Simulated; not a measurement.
# LaBr5, r2SCAN: a self-consistent calculation at fixed positions

Program: an electronic-structure code (development build), plane waves with its own PAW datasets. The system is an isolated atom, molecule or cluster in a periodic box.

## Input

Lengths are in Å, energies in eV and positions fractional. Keys for the starting density, mixing and convergence are left out.

```yaml
crystal:
  lattice:
    - [15.258337, 0.0, 0.0]
    - [0.0, 14.354579, 0.0]
    - [0.0, 0.0, 14.308009]
  atoms:
    - { symbol: La, position: [0.500781751, 0.478872651, 0.464540671] }
    - { symbol: Br, position: [0.552483867, 0.680699723, 0.393253796] }
    - { symbol: Br, position: [0.477792553, 0.444524007, 0.679660445] }
    - { symbol: Br, position: [0.475194184, 0.319300277, 0.320339555] }
    - { symbol: Br, position: [0.699612023, 0.428761033, 0.475360367] }
    - { symbol: Br, position: [0.300387977, 0.53605751, 0.450559756] }
kpoints:
  mp_grid: { grid: [1, 1, 1], shift: [0.0, 0.0, 0.0] }
magnetization:
  spin_polarized: false
scf:
  occupations: { method: gaussian, width: 0.153 }
  lower_state_search: "off"
hamiltonian:
  pseudopotentials: { kind: paw }
  xc: r2scan
basis:
  ecutwfc: 500
```

## Result

- Free energy: -20233.5368 eV per cell, -3372.2561 eV per atom (its zero depends on the PAW datasets)
- Energy extrapolated to zero smearing: -20233.3980 eV per cell
- Valence electrons: 46
- k-points at the start of the run: 1
- Spin: not polarised

Electrons near each atom are the smooth valence density's integral over a sphere (radii in Å: La 1.40, Br 1.40). The spheres may overlap, only waves up to 11 Å⁻¹ are summed, and the values aren't ionic charges.

| Atom | Electrons |
|---|---|
| La 1 | 7.93 |
| Br 2 | 5.91 |
| Br 3 | 5.92 |
| Br 4 | 5.93 |
| Br 5 | 5.91 |
| Br 6 | 5.90 |

Long-wave Fourier components of the smooth valence density, as its integral over the cell times exp(-iG·r), in electrons:

| h k l | d, Å | Re | Im |
|---|---|---|---|
| 1 0 0 | 15.258 | -34.3 | 0.25 |
| 0 1 0 | 14.355 | -34.8 | -5.06 |
| 0 0 1 | 14.308 | -34.1 | -9.56 |
| 1 1 0 | 10.455 | 25.7 | 4.96 |
| 1 -1 0 | 10.455 | 23.8 | -3.35 |
| 1 0 1 | 10.437 | 23.9 | 5.77 |
| 1 0 -1 | 10.437 | 23.4 | -8.00 |
| 0 1 1 | 10.134 | 27.1 | 5.02 |
| 0 1 -1 | 10.134 | 26.9 | -2.11 |
| 1 1 1 | 8.442 | -19.7 | -1.28 |
| 1 1 -1 | 8.442 | -19.9 | -0.12 |
| 1 -1 1 | 8.442 | -16.0 | -1.69 |
| 1 -1 -1 | 8.442 | -15.9 | 2.96 |
| 2 0 0 | 7.629 | 15.4 | -0.28 |

This state isn't known to be the ground state.
